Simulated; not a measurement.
# NbPd3, PBE +U with spin-orbit coupling: a self-consistent calculation at fixed positions

Program: an electronic-structure code (development build), plane waves with its own PAW datasets. The cell is strained, with displaced atoms. It was generated, and needn't be a real material.

## Input

Lengths are in Å, energies in eV and positions fractional. Keys for the starting density, mixing and convergence are left out.

```yaml
crystal:
  lattice:
    - [-0.05661, 3.643681, 0.020724]
    - [3.806012, -0.05661, 0.086679]
    - [1.785558, 1.772222, -3.837103]
  atoms:
    - { symbol: Nb, position: [0.992382, 0.987805, 0.004924], spin: 1, spin_axis: [0.38916, 0.38625, -0.83628] }
    - { symbol: Pd, position: [0.760732, 0.264747, 0.498626], spin: 1, spin_axis: [0.38916, 0.38625, -0.83628] }
    - { symbol: Pd, position: [0.268019, 0.773713, 0.472487], spin: 1, spin_axis: [0.38916, 0.38625, -0.83628] }
    - { symbol: Pd, position: [0.530505, 0.503294, 0.001736], spin: 1, spin_axis: [0.38916, 0.38625, -0.83628] }
kpoints:
  mp_grid: { grid: [5, 5, 5], shift: [0.0, 0.5, 0.0] }
magnetization:
  noncollinear: true
  spin_orbit: true
scf:
  occupations: { method: fermi_dirac, width: 0.0526 }
hamiltonian:
  pseudopotentials: { kind: paw_fr }
  xc: pbe
  hubbard:
    projectors: all-electron-ortho-atomic
    sites:
      - { species: Nb, l: d, u_eff: 1.84 }
      - { species: Pd, l: d, u_eff: 1.78 }
basis:
  ecutwfc: 420
```

## Result

- Free energy: -25474.4784 eV per cell, -6368.6196 eV per atom (its zero depends on the PAW datasets)
- Energy extrapolated to zero smearing: -25474.4714 eV per cell
- Valence electrons: 67
- k-points at the start of the run: 125
- Spin: spinor wavefunctions, with every site's spin moment under 0.01 μB

Electrons near each atom are the smooth valence density's integral over a sphere (radii in Å: Nb 1.40, Pd 1.40). The spheres may overlap, only waves up to 11 Å⁻¹ are summed, and the values aren't ionic charges.

| Atom | Electrons |
|---|---|
| Nb 1 | 11.62 |
| Pd 2 | 17.84 |
| Pd 3 | 17.86 |
| Pd 4 | 17.88 |

Eigenvalues of the Hubbard occupation matrices (spin and orbital together):

- Nb 1 4d: 0.37 0.37 0.41 0.41 0.46 0.46 0.48 0.48 0.52 0.52
- Pd 2 4d: 0.92 0.92 0.92 0.92 0.93 0.93 0.94 0.94 0.95 0.95
- Pd 3 4d: 0.91 0.91 0.92 0.92 0.93 0.93 0.94 0.94 0.95 0.95
- Pd 4 4d: 0.90 0.90 0.92 0.92 0.94 0.94 0.95 0.95 0.95 0.95

Long-wave Fourier components of the smooth valence density, as its integral over the cell times exp(-iG·r), in electrons:

| h k l | d, Å | Re | Im |
|---|---|---|---|
| 0 0 1 | 3.888 | -5.04 | -2.91 |
| 0 1 0 | 3.479 | -4.41 | 0.79 |
| 0 1 1 | 3.355 | -3.73 | 0.71 |
| 1 0 0 | 3.314 | -5.43 | 2.83 |
| 1 0 1 | 3.283 | -6.30 | 2.65 |
| 1 -1 0 | 2.671 | -4.81 | -2.60 |
| 1 1 1 | 2.591 | -4.73 | 0.72 |
| 1 -1 1 | 2.226 | 29.9 | 0.25 |
| 1 1 0 | 2.197 | 29.0 | -4.77 |
| 0 1 -1 | 2.189 | -5.91 | 0.97 |
| 1 -1 -1 | 2.178 | 29.1 | -2.33 |
| 1 0 -1 | 2.124 | -2.15 | 1.51 |
| 1 1 2 | 2.117 | 27.8 | -2.08 |
| 1 0 2 | 2.100 | -1.49 | 1.85 |

This state isn't known to be the ground state.
